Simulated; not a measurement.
# Co4Si4Ce2, PBE: a self-consistent calculation at fixed positions

Program: an electronic-structure code (development build), plane waves with its own PAW datasets. The cell is disordered. It was generated, and needn't be a real material.

## Input

Lengths are in Å, energies in eV and positions fractional. Keys for the starting density, mixing and convergence are left out.

```yaml
crystal:
  lattice:
    - [6.022692, 0.219824, -0.012729]
    - [0.083239, 6.569855, -0.726881]
    - [-0.336093, -0.014579, 5.128044]
  atoms:
    - { symbol: Co, position: [0.786274, 0.117631, 0.878826] }
    - { symbol: Co, position: [0.070443, 0.79768, 0.148166] }
    - { symbol: Co, position: [0.196324, 0.021133, 0.817501] }
    - { symbol: Co, position: [0.903704, 0.478153, 0.893463] }
    - { symbol: Si, position: [0.678549, 0.78933, 0.973223] }
    - { symbol: Si, position: [0.068596, 0.320549, 0.486401] }
    - { symbol: Si, position: [0.76185, 0.719664, 0.524067] }
    - { symbol: Si, position: [0.339597, 0.679717, 0.484297] }
    - { symbol: Ce, position: [0.403623, 0.437294, 0.929181] }
    - { symbol: Ce, position: [0.487416, 0.079019, 0.376971] }
kpoints:
  mp_grid: { grid: [3, 3, 4], shift: [0.5, 0.0, 0.0] }
magnetization:
  spin_polarized: false
scf:
  occupations: { method: fermi_dirac }
  lower_state_search: "off"
hamiltonian:
  pseudopotentials: { kind: paw }
  xc: pbe
basis:
  ecutwfc: 420
```

## Result

- Free energy: -36195.5707 eV per cell, -3619.5571 eV per atom (its zero depends on the PAW datasets)
- Energy extrapolated to zero smearing: -36195.2427 eV per cell
- Valence electrons: 108
- k-points at the start of the run: 19
- Spin: not polarised

Electrons near each atom are the smooth valence density's integral over a sphere (radii in Å: Co 1.39, Si 1.40, Ce 1.40). The spheres may overlap, only waves up to 11 Å⁻¹ are summed, and the values aren't ionic charges.

| Atom | Electrons |
|---|---|
| Co 1 | 16.42 |
| Co 2 | 16.42 |
| Co 3 | 16.27 |
| Co 4 | 16.53 |
| Si 5 | 3.48 |
| Si 6 | 2.99 |
| Si 7 | 3.12 |
| Si 8 | 3.22 |
| Ce 9 | 9.39 |
| Ce 10 | 9.39 |

Long-wave Fourier components of the smooth valence density, as its integral over the cell times exp(-iG·r), in electrons:

| h k l | d, Å | Re | Im |
|---|---|---|---|
| 0 1 0 | 6.562 | 13.6 | -1.96 |
| 1 0 0 | 6.008 | 19.1 | -1.46 |
| 0 0 1 | 5.096 | 34.7 | 19.7 |
| 1 1 0 | 4.526 | 7.38 | 1.75 |
| 1 -1 0 | 4.342 | -12.1 | -18.8 |
| 0 1 -1 | 4.259 | -21.9 | -2.21 |
| 1 0 -1 | 4.012 | 26.0 | 0.95 |
| 0 1 1 | 3.825 | 16.3 | 0.30 |
| 1 0 1 | 3.772 | 12.3 | 11.6 |
| 1 1 -1 | 3.612 | -6.74 | 1.57 |
| 1 -1 1 | 3.351 | -10.6 | -6.13 |
| 0 2 0 | 3.281 | 18.2 | -6.23 |
| 1 -1 -1 | 3.260 | 1.83 | -8.05 |
| 1 1 1 | 3.194 | 31.1 | 2.87 |

This state isn't known to be the ground state.
